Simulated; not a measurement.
# CoO4C4H4, r2SCAN: a self-consistent calculation at fixed positions

Program: an electronic-structure code (development build), plane waves with its own PAW datasets. The cell is a known structure type with other elements put in, at an estimated volume. It was generated, and needn't be a real material.

## Input

Lengths are in Å, energies in eV and positions fractional. Keys for the starting density, mixing and convergence are left out.

```yaml
crystal:
  lattice:
    - [3.758565, 2.965376, 0.0]
    - [3.758565, -2.965376, 0.0]
    - [1.967377, 0.0, -5.876463]
  atoms:
    - { symbol: Co, position: [0.9956, 0.0044, 0.0], spin: 3.0 }
    - { symbol: O, position: [0.8061, 0.2007, 0.7488] }
    - { symbol: O, position: [0.7993, 0.1939, 0.2512] }
    - { symbol: C, position: [0.392, 0.414, 0.5863] }
    - { symbol: C, position: [0.586, 0.608, 0.4137] }
    - { symbol: H, position: [0.231, 0.538, 0.6679] }
    - { symbol: H, position: [0.462, 0.769, 0.3321] }
    - { symbol: H, position: [0.299541, 0.301958, 0.50174] }
    - { symbol: H, position: [0.698042, 0.700459, 0.49826] }
    - { symbol: C, position: [0.5435, 0.1941, 0.7576] }
    - { symbol: C, position: [0.8059, 0.4565, 0.2424] }
    - { symbol: O, position: [0.4096, 0.0128, 0.9029] }
    - { symbol: O, position: [0.9872, 0.5904, 0.0971] }
kpoints:
  mp_grid: { grid: [4, 4, 3], shift: [0.5, 0.5, 0.5] }
magnetization:
  spin_polarized: true
scf:
  occupations: { method: fermi_dirac }
hamiltonian:
  pseudopotentials: { kind: paw }
  xc: r2scan
basis:
  ecutwfc: 500
```

## Result

- Free energy: -8474.6996 eV per cell, -651.9000 eV per atom (its zero depends on the PAW datasets)
- Energy extrapolated to zero smearing: -8474.6996 eV per cell
- Valence electrons: 61
- k-points at the start of the run: 16
- Spin: collinear
- Total spin moment of the cell: about 3.0 μB

Electrons near each atom are the smooth valence density's integral over a sphere (radii in Å: Co 1.39, O 0.95, C 1.06, H 0.66). The spheres may overlap, only waves up to 11 Å⁻¹ are summed, and the values aren't ionic charges. The spin moments are the program's own, from other spheres that don't overlap.

| Atom | Electrons | Spin moment, μB |
|---|---|---|
| Co 1 | 16.85 | 2.43 |
| O 2 | 6.03 | 0.05 |
| O 3 | 6.03 | 0.05 |
| C 4 | 4.93 | 0.00 |
| C 5 | 4.93 | 0.00 |
| H 6 | 1.04 | 0.00 |
| H 7 | 1.04 | 0.00 |
| H 8 | 0.91 | 0.00 |
| H 9 | 0.91 | 0.00 |
| C 10 | 5.73 | 0.00 |
| C 11 | 5.73 | 0.00 |
| O 12 | 6.04 | 0.04 |
| O 13 | 6.04 | 0.04 |

Long-wave Fourier components of the smooth valence density, as its integral over the cell times exp(-iG·r), in electrons:

| h k l | d, Å | Re | Im |
|---|---|---|---|
| 0 0 1 | 5.877 | 16.2 | 0.00 |
| 0 1 0 | 4.559 | 10.5 | -10.2 |
| 1 0 0 | 4.559 | 10.5 | 10.2 |
| 0 1 1 | 4.019 | 25.5 | 8.55 |
| 1 0 1 | 4.019 | 25.5 | -8.55 |
| 1 1 1 | 3.595 | -0.13 | 0.00 |
| 1 1 0 | 3.564 | 15.0 | 0.00 |
| 0 1 -1 | 3.293 | 12.6 | -6.18 |
| 1 0 -1 | 3.293 | 12.6 | 6.18 |
| 1 -1 0 | 2.965 | 1.53 | -0.54 |
| 0 0 2 | 2.938 | 5.39 | 0.00 |
| 0 1 2 | 2.736 | 8.54 | 18.5 |
| 1 0 2 | 2.736 | 8.54 | -18.5 |
| 1 1 2 | 2.733 | 8.94 | 0.00 |

This state isn't known to be the ground state.
